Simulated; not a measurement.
# Mn2F4, r2SCAN: a self-consistent calculation at fixed positions

Program: an electronic-structure code (development build), plane waves with its own PAW datasets. The cell is a known structure type with other elements put in, at an estimated volume. It was generated, and needn't be a real material.

## Input

Lengths are in Å, energies in eV and positions fractional. Keys for the starting density, mixing and convergence are left out.

```yaml
crystal:
  lattice:
    - [4.96622479, 0.0, 0.0]
    - [0.0, 4.96622479, 0.0]
    - [0.0, 0.0, 3.26455619]
  atoms:
    - { symbol: Mn, position: [0.0, 0.0, 0.0], spin: 5.0 }
    - { symbol: Mn, position: [0.5, 0.5, 0.5], spin: -5.0 }
    - { symbol: F, position: [0.304, 0.304, 0.0] }
    - { symbol: F, position: [0.696, 0.696, 0.0] }
    - { symbol: F, position: [0.804, 0.196, 0.5] }
    - { symbol: F, position: [0.196, 0.804, 0.5] }
kpoints:
  mp_grid: { grid: [4, 4, 6], shift: [0.5, 0.5, 0.5] }
magnetization:
  spin_polarized: true
scf:
  occupations: { method: fermi_dirac }
hamiltonian:
  pseudopotentials: { kind: paw }
  xc: r2scan
basis:
  ecutwfc: 500
```

## Result

- Free energy: -11052.7516 eV per cell, -1842.1253 eV per atom (its zero depends on the PAW datasets)
- Energy extrapolated to zero smearing: -11052.7516 eV per cell
- Valence electrons: 58
- k-points at the start of the run: 18
- Spin: collinear
- Total spin moment of the cell: about 0.0 μB

Electrons near each atom are the smooth valence density's integral over a sphere (radii in Å: Mn 1.40, F 0.96). The spheres may overlap, only waves up to 11 Å⁻¹ are summed, and the values aren't ionic charges. The spin moments are the program's own, from other spheres that don't overlap.

| Atom | Electrons | Spin moment, μB |
|---|---|---|
| Mn 1 | 14.02 | 4.26 |
| Mn 2 | 14.02 | -4.26 |
| F 3 | 6.76 | -0.03 |
| F 4 | 6.76 | -0.03 |
| F 5 | 6.76 | 0.03 |
| F 6 | 6.76 | 0.03 |

Long-wave Fourier components of the smooth valence density, as its integral over the cell times exp(-iG·r), in electrons:

| h k l | d, Å | Re | Im |
|---|---|---|---|
| 1 1 0 | 3.512 | 24.9 | 0.00 |
| 1 -1 0 | 3.512 | 24.9 | 0.00 |
| 0 1 1 | 2.728 | 12.6 | 0.00 |
| 0 1 -1 | 2.728 | 12.6 | 0.00 |
| 1 0 1 | 2.728 | 12.6 | 0.00 |
| 1 0 -1 | 2.728 | 12.6 | 0.00 |
| 0 2 0 | 2.483 | 3.19 | 0.00 |
| 2 0 0 | 2.483 | 3.19 | 0.00 |
| 1 1 1 | 2.391 | -16.9 | 0.00 |
| 1 1 -1 | 2.391 | -16.9 | 0.00 |
| 1 -1 1 | 2.391 | 16.9 | 0.00 |
| 1 -1 -1 | 2.391 | 16.9 | 0.00 |
| 1 2 0 | 2.221 | 10.6 | 0.00 |
| 1 -2 0 | 2.221 | -10.6 | 0.00 |

This state isn't known to be the ground state.
